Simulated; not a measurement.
# GdB2Co2, PBE: a self-consistent calculation at fixed positions

Program: an electronic-structure code (development build), plane waves with its own PAW datasets. The cell is disordered. It was generated, and needn't be a real material.

## Input

Lengths are in Å, energies in eV and positions fractional. Keys for the starting density, mixing and convergence are left out.

```yaml
crystal:
  lattice:
    - [4.401299, -0.205697, 0.537672]
    - [0.222196, 3.816044, 0.093257]
    - [-0.298507, -0.100631, 3.664519]
  atoms:
    - { symbol: Gd, position: [0.263882, 0.887277, 0.274345] }
    - { symbol: B, position: [0.770595, 0.639764, 0.228076] }
    - { symbol: B, position: [0.578609, 0.340669, 0.515111] }
    - { symbol: Co, position: [0.709936, 0.888583, 0.751211] }
    - { symbol: Co, position: [1.5e-05, 0.384375, 0.708192] }
kpoints:
  mp_grid: { grid: [4, 5, 5], shift: [0.5, 0.0, 0.0] }
magnetization:
  spin_polarized: false
scf:
  occupations: { method: fermi_dirac }
  lower_state_search: "off"
hamiltonian:
  pseudopotentials: { kind: paw }
  xc: pbe
basis:
  ecutwfc: 420
```

## Result

- Free energy: -19888.3113 eV per cell, -3977.6623 eV per atom (its zero depends on the PAW datasets)
- Energy extrapolated to zero smearing: -19887.9278 eV per cell
- Valence electrons: 58
- k-points at the start of the run: 50
- Spin: not polarised

Electrons near each atom are the smooth valence density's integral over a sphere (radii in Å: Gd 1.40, B 1.15, Co 1.39). The spheres may overlap, only waves up to 11 Å⁻¹ are summed, and the values aren't ionic charges.

| Atom | Electrons |
|---|---|
| Gd 1 | 16.22 |
| B 2 | 3.05 |
| B 3 | 2.95 |
| Co 4 | 17.32 |
| Co 5 | 16.99 |

Long-wave Fourier components of the smooth valence density, as its integral over the cell times exp(-iG·r), in electrons:

| h k l | d, Å | Re | Im |
|---|---|---|---|
| 1 0 0 | 4.434 | 8.20 | 3.70 |
| 0 1 0 | 3.823 | 7.62 | 7.81 |
| 0 0 1 | 3.675 | -6.95 | 13.3 |
| 1 1 0 | 2.917 | -13.4 | -9.39 |
| 1 0 1 | 2.889 | -22.7 | 10.7 |
| 1 -1 0 | 2.875 | -10.1 | 9.95 |
| 1 0 -1 | 2.773 | 18.3 | -8.05 |
| 0 1 -1 | 2.660 | -5.25 | 8.12 |
| 0 1 1 | 2.638 | 8.63 | -3.57 |
| 1 1 1 | 2.308 | -5.62 | -17.9 |
| 1 -1 1 | 2.302 | -19.4 | 1.70 |
| 1 1 -1 | 2.262 | 6.66 | 22.5 |
| 1 -1 -1 | 2.229 | 24.7 | -2.16 |
| 2 0 0 | 2.217 | -6.38 | -4.04 |

This state isn't known to be the ground state.
